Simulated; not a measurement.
# In2Ce4Ge4, PBE: a self-consistent calculation at fixed positions

Program: an electronic-structure code (development build), plane waves with its own PAW datasets. The cell is strained, with displaced atoms. It was generated, and needn't be a real material.

## Input

Lengths are in Å, energies in eV and positions fractional. Keys for the starting density, mixing and convergence are left out.

```yaml
crystal:
  lattice:
    - [7.495347, -0.028332, -0.019767]
    - [-0.028332, 7.525582, -0.019182]
    - [-0.01145, -0.011112, 4.440218]
  atoms:
    - { symbol: In, position: [0.011947, 0.984072, 0.021776] }
    - { symbol: In, position: [0.505643, 0.499941, 0.012182] }
    - { symbol: Ce, position: [0.152654, 0.680549, 0.496141] }
    - { symbol: Ce, position: [0.283365, 0.197531, 0.514833] }
    - { symbol: Ce, position: [0.813893, 0.3271, 0.492808] }
    - { symbol: Ce, position: [0.68549, 0.793041, 0.543043] }
    - { symbol: Ge, position: [0.374109, 0.860771, 0.976418] }
    - { symbol: Ge, position: [0.098767, 0.392624, 0.99678] }
    - { symbol: Ge, position: [0.606049, 0.111553, 0.012253] }
    - { symbol: Ge, position: [0.88255, 0.58813, 0.01741] }
kpoints:
  mp_grid: { grid: [3, 3, 4], shift: [0.5, 0.0, 0.0] }
magnetization:
  spin_polarized: false
scf:
  occupations: { method: fermi_dirac }
  lower_state_search: "off"
hamiltonian:
  pseudopotentials: { kind: paw }
  xc: pbe
basis:
  ecutwfc: 420
```

## Result

- Free energy: -54683.6084 eV per cell, -5468.3608 eV per atom (its zero depends on the PAW datasets)
- Energy extrapolated to zero smearing: -54683.1689 eV per cell
- Valence electrons: 130
- k-points at the start of the run: 19
- Spin: not polarised

Electrons near each atom are the smooth valence density's integral over a sphere (radii in Å: In 1.40, Ce 1.40, Ge 1.40). The spheres may overlap, only waves up to 11 Å⁻¹ are summed, and the values aren't ionic charges.

| Atom | Electrons |
|---|---|
| In 1 | 11.47 |
| In 2 | 11.47 |
| Ce 3 | 9.37 |
| Ce 4 | 9.30 |
| Ce 5 | 9.38 |
| Ce 6 | 9.33 |
| Ge 7 | 12.99 |
| Ge 8 | 13.26 |
| Ge 9 | 12.91 |
| Ge 10 | 13.32 |

Long-wave Fourier components of the smooth valence density, as its integral over the cell times exp(-iG·r), in electrons:

| h k l | d, Å | Re | Im |
|---|---|---|---|
| 0 1 0 | 7.525 | -6.05 | 1.87 |
| 1 0 0 | 7.495 | 4.50 | -0.05 |
| 1 -1 0 | 5.331 | -12.9 | -2.89 |
| 1 1 0 | 5.290 | -11.5 | -4.59 |
| 0 0 1 | 4.440 | 36.2 | -0.13 |
| 0 1 -1 | 3.833 | 1.49 | -0.58 |
| 1 0 -1 | 3.829 | -3.41 | 2.30 |
| 0 1 1 | 3.816 | -2.76 | 2.53 |
| 1 0 1 | 3.811 | -0.04 | -3.16 |
| 0 2 0 | 3.763 | 7.05 | 2.42 |
| 2 0 0 | 3.748 | 8.38 | -4.54 |
| 1 1 -1 | 3.413 | -2.79 | 1.07 |
| 1 -1 -1 | 3.412 | -5.21 | 0.02 |
| 1 -1 1 | 3.412 | -10.0 | -0.48 |

This state isn't known to be the ground state.
